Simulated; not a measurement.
# BeSn, HSE06: a self-consistent calculation at fixed positions

Program: an electronic-structure code (development build), plane waves with its own PAW datasets. The cell is a known structure type with other elements put in, then strained and with its atoms displaced. It was generated, and needn't be a real material.

## Input

Lengths are in Å, energies in eV and positions fractional. Keys for the starting density, mixing and convergence are left out.

```yaml
crystal:
  lattice:
    - [3.18336, 0.013988, -0.002292]
    - [0.013988, 3.235577, 0.002024]
    - [-0.002292, 0.002024, 3.203458]
  atoms:
    - { symbol: Be, position: [0.997224, 0.999985, 0.990238] }
    - { symbol: Sn, position: [0.492255, 0.52595, 0.500729] }
kpoints:
  mp_grid: { grid: [4, 4, 4], shift: [0, 0, 0] }
magnetization:
  spin_polarized: false
scf:
  occupations: { method: methfessel_paxton, width: 0.0509 }
hamiltonian:
  pseudopotentials: { kind: paw }
  xc: hse06
basis:
  ecutwfc: 420
```

## Result

The hybrid ran on the mesh above. Its free energy and density were then corrected to a 6×6×6 mesh, by adding the change that a PBE run showed between the two meshes.

- Free energy: -6119.7035 eV per cell, -3059.8518 eV per atom (its zero depends on the PAW datasets)
- Valence electrons: 16
- k-points at the start of the run: 36
- Spin: not polarised

Electrons near each atom are the smooth valence density's integral over a sphere (radii in Å: Be 1.31, Sn 1.40). The spheres may overlap, only waves up to 11 Å⁻¹ are summed, and the values aren't ionic charges.

| Atom | Electrons |
|---|---|
| Be 1 | 1.64 |
| Sn 2 | 12.33 |

Long-wave Fourier components of the smooth valence density, as its integral over the cell times exp(-iG·r), in electrons:

| h k l | d, Å | Re | Im |
|---|---|---|---|
| 0 1 0 | 3.236 | -7.93 | 1.42 |
| 0 0 1 | 3.204 | -8.00 | 0.08 |
| 1 0 0 | 3.183 | -7.94 | -0.41 |
| 1 1 0 | 2.279 | 6.22 | -0.69 |
| 0 1 1 | 2.278 | 6.14 | -1.01 |
| 0 1 -1 | 2.275 | 6.15 | -0.97 |
| 1 0 -1 | 2.260 | 6.16 | 0.31 |
| 1 -1 0 | 2.259 | 6.04 | 1.27 |
| 1 0 1 | 2.256 | 6.15 | 0.28 |
| 1 1 -1 | 1.857 | -4.74 | 0.52 |
| 1 1 1 | 1.857 | -4.73 | 0.55 |
| 1 -1 -1 | 1.848 | -4.62 | -1.00 |
| 1 -1 1 | 1.845 | -4.62 | -0.96 |
| 0 2 0 | 1.618 | 3.51 | -1.21 |

This state isn't known to be the ground state.
